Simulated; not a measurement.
# RbZn4As3, PBE: a self-consistent calculation at fixed positions

Program: an electronic-structure code (development build), plane waves with its own PAW datasets. The cell matches entry 4326074 of the Crystallography Open Database, at 1.025 times its volume per atom.

## Input

Lengths are in Å, energies in eV and positions fractional. Keys for the starting density, mixing and convergence are left out.

```yaml
crystal:
  lattice:
    - [4.205836, 0.0, 0.0]
    - [0.0, 4.205836, 0.0]
    - [0.0, 0.0, 10.440484]
  atoms:
    - { symbol: Rb, position: [0.0, 0.0, 0.5] }
    - { symbol: Zn, position: [0.0, 0.5, 0.15912] }
    - { symbol: Zn, position: [0.5, 0.0, 0.15912] }
    - { symbol: Zn, position: [0.0, 0.5, 0.84088] }
    - { symbol: Zn, position: [0.5, 0.0, 0.84088] }
    - { symbol: As, position: [0.5, 0.5, 0.29233] }
    - { symbol: As, position: [0.5, 0.5, 0.70767] }
    - { symbol: As, position: [0.0, 0.0, 0.0] }
kpoints:
  mp_grid: { grid: [4, 4, 2], shift: [0.5, 0.5, 0.5] }
magnetization:
  spin_polarized: false
scf:
  occupations: { method: fermi_dirac }
  lower_state_search: "off"
hamiltonian:
  pseudopotentials: { kind: paw }
  xc: pbe
basis:
  ecutwfc: 420
```

## Result

- Free energy: -31114.4519 eV per cell, -3889.3065 eV per atom (its zero depends on the PAW datasets)
- Energy extrapolated to zero smearing: -31114.4517 eV per cell
- Valence electrons: 102
- k-points at the start of the run: 3
- Spin: not polarised

Electrons near each atom are the smooth valence density's integral over a sphere (radii in Å: Rb 1.40, Zn 1.40, As 1.40). The spheres may overlap, only waves up to 11 Å⁻¹ are summed, and the values aren't ionic charges.

| Atom | Electrons |
|---|---|
| Rb 1 | 7.50 |
| Zn 2 | 11.24 |
| Zn 3 | 11.24 |
| Zn 4 | 11.24 |
| Zn 5 | 11.24 |
| As 6 | 14.17 |
| As 7 | 14.17 |
| As 8 | 14.19 |

Long-wave Fourier components of the smooth valence density, as its integral over the cell times exp(-iG·r), in electrons:

| h k l | d, Å | Re | Im |
|---|---|---|---|
| 0 0 1 | 10.441 | 23.5 | 0.00 |
| 0 0 2 | 5.220 | -20.2 | 0.00 |
| 0 1 0 | 4.206 | -6.43 | 0.00 |
| 1 0 0 | 4.206 | -6.43 | 0.00 |
| 0 1 1 | 3.901 | 12.4 | 0.00 |
| 0 1 -1 | 3.901 | 12.4 | 0.00 |
| 1 0 1 | 3.901 | 12.4 | 0.00 |
| 1 0 -1 | 3.901 | 12.4 | 0.00 |
| 0 0 3 | 3.480 | -13.9 | 0.00 |
| 0 1 2 | 3.275 | 33.6 | 0.00 |
| 0 1 -2 | 3.275 | 33.6 | 0.00 |
| 1 0 2 | 3.275 | 33.6 | 0.00 |
| 1 0 -2 | 3.275 | 33.6 | 0.00 |
| 1 1 0 | 2.974 | 0.74 | 0.00 |

This state isn't known to be the ground state.
